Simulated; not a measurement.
# Ga2MnCo, HSE06: a self-consistent calculation at fixed positions

Program: an electronic-structure code (development build), plane waves with its own PAW datasets. The cell is strained, with displaced atoms. It was generated, and needn't be a real material.

## Input

Lengths are in Å, energies in eV and positions fractional. Keys for the starting density, mixing and convergence are left out.

```yaml
crystal:
  lattice:
    - [-0.015979, 2.802841, 2.921266]
    - [2.920143, -0.034074, 2.939361]
    - [2.912136, 2.81293, -0.026067]
  atoms:
    - { symbol: Ga, position: [0.251321, 0.209748, 0.292289] }
    - { symbol: Ga, position: [0.74011, 0.755519, 0.753592] }
    - { symbol: Mn, position: [0.474735, 0.480439, 0.580189] }
    - { symbol: Co, position: [0.985054, 0.019334, 0.972413] }
kpoints:
  mp_grid: { grid: [3, 3, 3], shift: [0, 0, 0] }
magnetization:
  spin_polarized: false
scf:
  occupations: { method: fermi_dirac }
hamiltonian:
  pseudopotentials: { kind: paw }
  xc: hse06
basis:
  ecutwfc: 420
```

## Result

The hybrid ran on the mesh above. Its free energy and density were then corrected to a 5×5×5 mesh, by adding the change that a PBE run showed between the two meshes.

- Free energy: -16586.6104 eV per cell, -4146.6526 eV per atom (its zero depends on the PAW datasets)
- Valence electrons: 58
- k-points at the start of the run: 14
- Spin: not polarised

Electrons near each atom are the smooth valence density's integral over a sphere (radii in Å: Ga 1.40, Mn 1.40, Co 1.39). The spheres may overlap, only waves up to 11 Å⁻¹ are summed, and the values aren't ionic charges.

| Atom | Electrons |
|---|---|
| Ga 1 | 12.56 |
| Ga 2 | 12.56 |
| Mn 3 | 14.95 |
| Co 4 | 17.15 |

Long-wave Fourier components of the smooth valence density, as its integral over the cell times exp(-iG·r), in electrons:

| h k l | d, Å | Re | Im |
|---|---|---|---|
| 0 1 0 | 3.368 | 4.97 | -2.73 |
| 0 0 1 | 3.355 | 1.13 | 8.13 |
| 1 0 0 | 3.339 | 1.64 | -0.54 |
| 1 1 1 | 3.314 | 2.62 | 4.44 |
| 1 1 0 | 2.943 | 4.76 | 0.10 |
| 0 1 1 | 2.924 | 4.14 | -2.58 |
| 1 0 1 | 2.825 | 4.04 | 1.89 |
| 1 0 -1 | 2.077 | 30.0 | 6.42 |
| 1 2 1 | 2.071 | 31.6 | 0.90 |
| 0 1 -1 | 2.054 | 28.8 | 5.06 |
| 1 -1 0 | 2.040 | 30.9 | 1.21 |
| 1 1 2 | 2.023 | 28.5 | -4.08 |
| 2 1 1 | 2.022 | 30.9 | 2.08 |
| 1 2 0 | 1.775 | -0.58 | -4.61 |

This state isn't known to be the ground state.
